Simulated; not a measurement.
# Na2Be2H6, PBE: a self-consistent calculation at fixed positions

Program: an electronic-structure code (development build), plane waves with its own PAW datasets. The cell is strained, with displaced atoms. It was generated, and needn't be a real material.

## Input

Lengths are in Å, energies in eV and positions fractional. Keys for the starting density, mixing and convergence are left out.

```yaml
crystal:
  lattice:
    - [6.636148, -0.037199, 0.122571]
    - [-0.018599, 3.365503, 0.059709]
    - [0.061286, 0.059709, 3.175384]
  atoms:
    - { symbol: Na, position: [0.239362, 0.513784, 0.524908] }
    - { symbol: Na, position: [0.760666, 0.481309, 0.5181] }
    - { symbol: Be, position: [0.008762, 0.997944, 0.026426] }
    - { symbol: Be, position: [0.495014, 0.01476, 0.982532] }
    - { symbol: H, position: [0.009262, 0.967561, 0.532856] }
    - { symbol: H, position: [0.490602, 0.997083, 0.499992] }
    - { symbol: H, position: [0.239054, 0.017115, 0.966191] }
    - { symbol: H, position: [0.75996, 0.001125, 0.007265] }
    - { symbol: H, position: [0.982876, 0.513171, 0.033275] }
    - { symbol: H, position: [0.496594, 0.530985, 0.991535] }
kpoints:
  mp_grid: { grid: [3, 5, 6], shift: [0.0, 0.5, 0.0] }
magnetization:
  spin_polarized: false
scf:
  occupations: { method: fermi_dirac }
  lower_state_search: "off"
hamiltonian:
  pseudopotentials: { kind: paw }
  xc: pbe
basis:
  ecutwfc: 420
```

## Result

- Free energy: -3253.7471 eV per cell, -325.3747 eV per atom (its zero depends on the PAW datasets)
- Energy extrapolated to zero smearing: -3253.7470 eV per cell
- Valence electrons: 28
- k-points at the start of the run: 46
- Spin: not polarised

Electrons near each atom are the smooth valence density's integral over a sphere (radii in Å: Na 1.40, Be 1.31, H 0.66). The spheres may overlap, only waves up to 11 Å⁻¹ are summed, and the values aren't ionic charges.

| Atom | Electrons |
|---|---|
| Na 1 | 8.49 |
| Na 2 | 8.48 |
| Be 3 | 2.30 |
| Be 4 | 2.11 |
| H 5 | 0.73 |
| H 6 | 0.72 |
| H 7 | 0.73 |
| H 8 | 0.70 |
| H 9 | 0.71 |
| H 10 | 0.70 |

Long-wave Fourier components of the smooth valence density, as its integral over the cell times exp(-iG·r), in electrons:

| h k l | d, Å | Re | Im |
|---|---|---|---|
| 1 0 0 | 6.632 | 1.24 | -0.15 |
| 0 1 0 | 3.364 | -10.8 | 0.04 |
| 2 0 0 | 3.316 | -10.8 | 0.15 |
| 0 0 1 | 3.172 | -10.7 | 1.98 |
| 1 -1 0 | 3.015 | -2.08 | -0.27 |
| 1 1 0 | 2.985 | 0.50 | -0.08 |
| 1 0 1 | 2.905 | -0.27 | 0.01 |
| 1 0 -1 | 2.820 | -1.23 | 0.14 |
| 2 -1 0 | 2.376 | 10.8 | -0.74 |
| 0 1 1 | 2.351 | 10.8 | -1.11 |
| 2 1 0 | 2.347 | 11.0 | 0.37 |
| 2 0 1 | 2.337 | 10.8 | -1.53 |
| 0 1 -1 | 2.266 | 10.6 | 1.41 |
| 2 0 -1 | 2.250 | 10.4 | 1.70 |

This state isn't known to be the ground state.
